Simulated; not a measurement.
# La2Ni2N3B2, a composed functional: a self-consistent calculation at fixed positions

Program: an electronic-structure code (development build), plane waves with its own PAW datasets. The cell is a crystal's, with a point defect. It was generated, and needn't be a real material.

## Input

Lengths are in Å, energies in eV and positions fractional. Keys for the starting density, mixing and convergence are left out.

```yaml
crystal:
  lattice:
    - [-0.021319, 3.734482, 0.017719]
    - [3.763566, -0.021319, -0.014093]
    - [1.909975, 1.807733, -10.252821]
  atoms:
    - { symbol: La, position: [0.638424, 0.585888, 0.737194] }
    - { symbol: Ni, position: [0.258396, 0.755032, 0.4935] }
    - { symbol: Ni, position: [0.721529, 0.255295, 0.504801] }
    - { symbol: "N", position: [0.13525, 0.084899, 0.761786] }
    - { symbol: "N", position: [0.847411, 0.855802, 0.255118] }
    - { symbol: La, position: [0.001246, 0.015181, 0.00695] }
    - { symbol: "N", position: [0.521849, 0.495289, 0.990876] }
    - { symbol: B, position: [0.164665, 0.211024, 0.619621] }
    - { symbol: B, position: [0.806402, 0.817472, 0.400822] }
kpoints:
  mp_grid: { grid: [3, 3, 1], shift: [0, 0, 0] }
magnetization:
  spin_polarized: false
scf:
  occupations: { method: gaussian, width: 0.01 }
hamiltonian:
  pseudopotentials: { kind: paw }
  xc: { preset: r2scan0, exx: 0.124 }
basis:
  ecutwfc: 500
```

## Result

The hybrid ran on the mesh above. Its free energy and density were then corrected to a 5×5×2 mesh, by adding the change that an r2SCAN run showed between the two meshes.

- Free energy: -25687.5845 eV per cell, -2854.1761 eV per atom (its zero depends on the PAW datasets)
- Valence electrons: 79
- k-points at the start of the run: 5
- Spin: not polarised

Electrons near each atom are the smooth valence density's integral over a sphere (radii in Å: La 1.40, Ni 1.38, N 1.02, B 1.15). The spheres may overlap, only waves up to 11 Å⁻¹ are summed, and the values aren't ionic charges.

| Atom | Electrons |
|---|---|
| La 1 | 8.27 |
| Ni 2 | 17.84 |
| Ni 3 | 17.85 |
| N 4 | 5.05 |
| N 5 | 4.63 |
| La 6 | 8.16 |
| N 7 | 4.68 |
| B 8 | 3.27 |
| B 9 | 3.19 |

Long-wave Fourier components of the smooth valence density, as its integral over the cell times exp(-iG·r), in electrons:

| h k l | d, Å | Re | Im |
|---|---|---|---|
| 0 0 1 | 10.254 | -25.1 | 9.70 |
| 0 0 2 | 5.127 | 28.8 | -0.17 |
| 0 1 1 | 3.706 | 6.37 | -5.37 |
| 0 1 0 | 3.697 | 3.50 | 3.03 |
| 1 0 0 | 3.680 | 0.73 | 4.74 |
| 1 0 1 | 3.668 | 6.89 | -3.45 |
| 0 0 3 | 3.418 | -17.9 | -4.98 |
| 0 1 2 | 3.307 | -4.72 | -2.77 |
| 1 0 -1 | 3.290 | 0.66 | 2.71 |
| 0 1 -1 | 3.286 | -4.52 | 2.47 |
| 1 0 2 | 3.264 | -3.56 | -2.95 |
| 0 1 3 | 2.783 | 1.72 | 0.88 |
| 1 0 -2 | 2.774 | -4.74 | -2.22 |
| 0 1 -2 | 2.763 | 2.17 | -3.27 |

This state isn't known to be the ground state.
